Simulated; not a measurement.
# Ca4Te4, r2SCAN: a self-consistent calculation at fixed positions

Program: an electronic-structure code (development build), plane waves with its own PAW datasets. The cell is a slab in vacuum. It was generated, and needn't be a real material.

## Input

Lengths are in Å, energies in eV and positions fractional. Keys for the starting density, mixing and convergence are left out.

```yaml
crystal:
  lattice:
    - [4.539883, 0.0, 0.0]
    - [2.431615, -4.094624, 0.0]
    - [0.0, 0.0, 29.51337848]
  atoms:
    - { symbol: Ca, position: [0.078925, 0.082704, 0.28800498] }
    - { symbol: Ca, position: [0.403483, 0.376198, 0.40650697] }
    - { symbol: Ca, position: [0.770444, 0.605341, 0.51735887] }
    - { symbol: Ca, position: [0.217545, 0.804901, 0.63027172] }
    - { symbol: Te, position: [0.83494, 0.697608, 0.34733125] }
    - { symbol: Te, position: [0.146192, 0.970919, 0.46144156] }
    - { symbol: Te, position: [0.594365, 0.176848, 0.59082302] }
    - { symbol: Te, position: [0.891847, 0.559063, 0.71199502] }
kpoints:
  mp_grid: { grid: [5, 5, 1], shift: [0.0, 0.0, 0.0] }
magnetization:
  spin_polarized: false
scf:
  occupations: { method: gaussian, width: 0.1564 }
  lower_state_search: "off"
hamiltonian:
  pseudopotentials: { kind: paw }
  xc: r2scan
efield:
  axis: 3
  dipole_correction: true
  amplitude: -0.122
basis:
  ecutwfc: 500
```

## Result

- Free energy: -35275.2582 eV per cell, -4409.4073 eV per atom (its zero depends on the PAW datasets)
- Energy extrapolated to zero smearing: -35275.2288 eV per cell
- Valence electrons: 104
- k-points at the start of the run: 13
- Spin: not polarised

Electrons near each atom are the smooth valence density's integral over a sphere (radii in Å: Ca 1.40, Te 1.40). The spheres may overlap, only waves up to 11 Å⁻¹ are summed, and the values aren't ionic charges.

| Atom | Electrons |
|---|---|
| Ca 1 | 8.28 |
| Ca 2 | 8.45 |
| Ca 3 | 8.35 |
| Ca 4 | 8.47 |
| Te 5 | 14.27 |
| Te 6 | 14.30 |
| Te 7 | 14.32 |
| Te 8 | 13.90 |

Long-wave Fourier components of the smooth valence density, as its integral over the cell times exp(-iG·r), in electrons:

| h k l | d, Å | Re | Im |
|---|---|---|---|
| 0 0 1 | 29.513 | -68.8 | 0.47 |
| 0 0 2 | 14.757 | 5.02 | 2.21 |
| 0 0 3 | 9.838 | 21.6 | -3.83 |
| 0 0 4 | 7.378 | -5.98 | 0.08 |
| 0 0 5 | 5.903 | -7.26 | 2.80 |
| 0 0 6 | 4.919 | -1.96 | 4.69 |
| 0 0 7 | 4.216 | 10.2 | -18.6 |
| 0 1 0 | 4.095 | 0.01 | 9.51 |
| 0 1 1 | 4.056 | -4.29 | -13.6 |
| 0 1 -1 | 4.056 | -4.64 | 4.88 |
| 1 1 0 | 4.036 | -5.57 | -2.06 |
| 1 1 1 | 3.999 | -5.63 | -3.76 |
| 1 1 -1 | 3.999 | 1.13 | 0.78 |
| 0 1 2 | 3.946 | 5.07 | -6.01 |

This state isn't known to be the ground state.
